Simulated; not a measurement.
# CoSc, a composed functional: a self-consistent calculation at fixed positions

Program: an electronic-structure code (development build), plane waves with its own PAW datasets. The cell is strained, with displaced atoms. It was generated, and needn't be a real material.

## Input

Lengths are in Å, energies in eV and positions fractional. Keys for the starting density, mixing and convergence are left out.

```yaml
crystal:
  lattice:
    - [3.102337, -6.5e-05, -0.000327]
    - [-6.5e-05, 3.101714, 0.000116]
    - [-0.000327, 0.000116, 3.10203]
  atoms:
    - { symbol: Co, position: [0.969305, 0.021327, 0.984054], spin: 3.0 }
    - { symbol: Sc, position: [0.346207, 0.485999, 0.559081] }
kpoints:
  mp_grid: { grid: [6, 6, 6], shift: [0, 0, 0] }
magnetization:
  spin_polarized: true
scf:
  occupations: { method: fermi_dirac }
hamiltonian:
  pseudopotentials: { kind: paw }
  xc:
    exchange: pbe
    correlation: pbe
    exx: { coeff: 0.443, omega: 0.202 }
basis:
  ecutwfc: 420
```

## Result

- Free energy: -7259.4810 eV per cell, -3629.7405 eV per atom (its zero depends on the PAW datasets)
- Energy extrapolated to zero smearing: -7259.4745 eV per cell
- Valence electrons: 28
- k-points at the start of the run: 112
- Spin: collinear
- Total spin moment of the cell: about 0.2 μB

Electrons near each atom are the smooth valence density's integral over a sphere (radii in Å: Co 1.39, Sc 1.40). The spheres may overlap, only waves up to 11 Å⁻¹ are summed, and the values aren't ionic charges. The spin moments are the program's own, from other spheres that don't overlap.

| Atom | Electrons | Spin moment, μB |
|---|---|---|
| Co 1 | 16.89 | 1.67 |
| Sc 2 | 9.92 | -0.44 |

Long-wave Fourier components of the smooth valence density, as its integral over the cell times exp(-iG·r), in electrons:

| h k l | d, Å | Re | Im |
|---|---|---|---|
| 1 0 0 | 3.102 | 8.97 | -2.90 |
| 0 0 1 | 3.102 | 6.80 | 3.66 |
| 0 1 0 | 3.102 | 6.33 | -2.30 |
| 1 0 -1 | 2.194 | 11.4 | 5.34 |
| 1 -1 0 | 2.193 | 12.7 | 6.82 |
| 0 1 1 | 2.193 | 14.7 | -1.61 |
| 1 1 0 | 2.193 | 12.6 | 4.54 |
| 1 0 1 | 2.193 | 13.7 | 5.55 |
| 0 1 -1 | 2.193 | 14.1 | -0.40 |
| 1 -1 -1 | 1.791 | 7.33 | -1.33 |
| 1 1 -1 | 1.791 | 8.11 | -3.77 |
| 1 1 1 | 1.791 | 5.87 | -0.81 |
| 1 -1 1 | 1.791 | 4.86 | 1.91 |
| 2 0 0 | 1.551 | 5.94 | 5.19 |

This state isn't known to be the ground state.
